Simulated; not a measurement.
# Mo4S8Ga, a composed functional: a self-consistent calculation at fixed positions

Program: an electronic-structure code (development build), plane waves with its own PAW datasets. The cell is a known structure type with other elements put in, then strained and with its atoms displaced. It was generated, and needn't be a real material.

## Input

Lengths are in Å, energies in eV and positions fractional. Keys for the starting density, mixing and convergence are left out.

```yaml
crystal:
  lattice:
    - [0.045028, 4.839877, 4.726556]
    - [4.823419, 0.06946, 4.702124]
    - [4.913887, 4.905914, -0.021009]
  atoms:
    - { symbol: Mo, position: [0.417032, 0.406411, 0.381685] }
    - { symbol: Mo, position: [0.771938, 0.430126, 0.440917] }
    - { symbol: Mo, position: [0.420765, 0.365501, 0.813997] }
    - { symbol: Mo, position: [0.366743, 0.820328, 0.372886] }
    - { symbol: S, position: [0.60867, 0.649278, 0.691294] }
    - { symbol: S, position: [0.059834, 0.638161, 0.642636] }
    - { symbol: S, position: [0.590102, 0.679309, 0.098771] }
    - { symbol: S, position: [0.622849, 0.121798, 0.640982] }
    - { symbol: S, position: [0.16272, 0.142429, 0.163926] }
    - { symbol: S, position: [0.606442, 0.156672, 0.114429] }
    - { symbol: S, position: [0.151992, 0.12821, 0.583502] }
    - { symbol: S, position: [0.19411, 0.576015, 0.078136] }
    - { symbol: Ga, position: [0.002417, 0.021397, 0.972638] }
kpoints:
  mp_grid: { grid: [3, 4, 3], shift: [0.5, 0.5, 0.0] }
magnetization:
  spin_polarized: false
scf:
  occupations: { method: gaussian, width: 0.0402 }
  lower_state_search: "off"
hamiltonian:
  pseudopotentials: { kind: paw }
  xc: { exchange: r2scan, correlation: pbesol }
basis:
  ecutwfc: 500
```

## Result

- Free energy: -30967.5280 eV per cell, -2382.1175 eV per atom (its zero depends on the PAW datasets)
- Energy extrapolated to zero smearing: -30967.5224 eV per cell
- Valence electrons: 117
- k-points at the start of the run: 18
- Spin: not polarised

Electrons near each atom are the smooth valence density's integral over a sphere (radii in Å: Mo 1.40, S 1.32, Ga 1.40). The spheres may overlap, only waves up to 11 Å⁻¹ are summed, and the values aren't ionic charges.

| Atom | Electrons |
|---|---|
| Mo 1 | 13.09 |
| Mo 2 | 12.96 |
| Mo 3 | 13.51 |
| Mo 4 | 13.39 |
| S 5 | 5.49 |
| S 6 | 5.42 |
| S 7 | 5.97 |
| S 8 | 6.16 |
| S 9 | 5.76 |
| S 10 | 5.62 |
| S 11 | 5.56 |
| S 12 | 5.55 |
| Ga 13 | 12.20 |

Long-wave Fourier components of the smooth valence density, as the integral over the cell of the density times exp(-iG·r), in electrons:

| h k l | d, Å | Re | Im |
|---|---|---|---|
| 0 0 1 | 5.612 | -9.41 | -5.64 |
| 1 1 1 | 5.579 | -12.9 | 9.90 |
| 1 0 0 | 5.513 | -18.4 | -10.8 |
| 0 1 0 | 5.475 | -11.3 | -11.3 |
| 0 1 1 | 4.845 | 21.9 | -1.05 |
| 1 0 1 | 4.837 | 8.55 | 1.66 |
| 1 1 0 | 4.725 | 21.8 | -1.57 |
| 1 1 2 | 3.472 | 12.1 | 5.81 |
| 1 0 -1 | 3.399 | 15.1 | -6.31 |
| 2 1 1 | 3.381 | 13.9 | 5.14 |
| 0 1 -1 | 3.378 | 10.0 | -1.15 |
| 1 -1 0 | 3.376 | 13.9 | -5.85 |
| 1 2 1 | 3.366 | 14.2 | -1.82 |
| 0 1 2 | 2.944 | 9.05 | -9.49 |

This state isn't known to be the ground state.
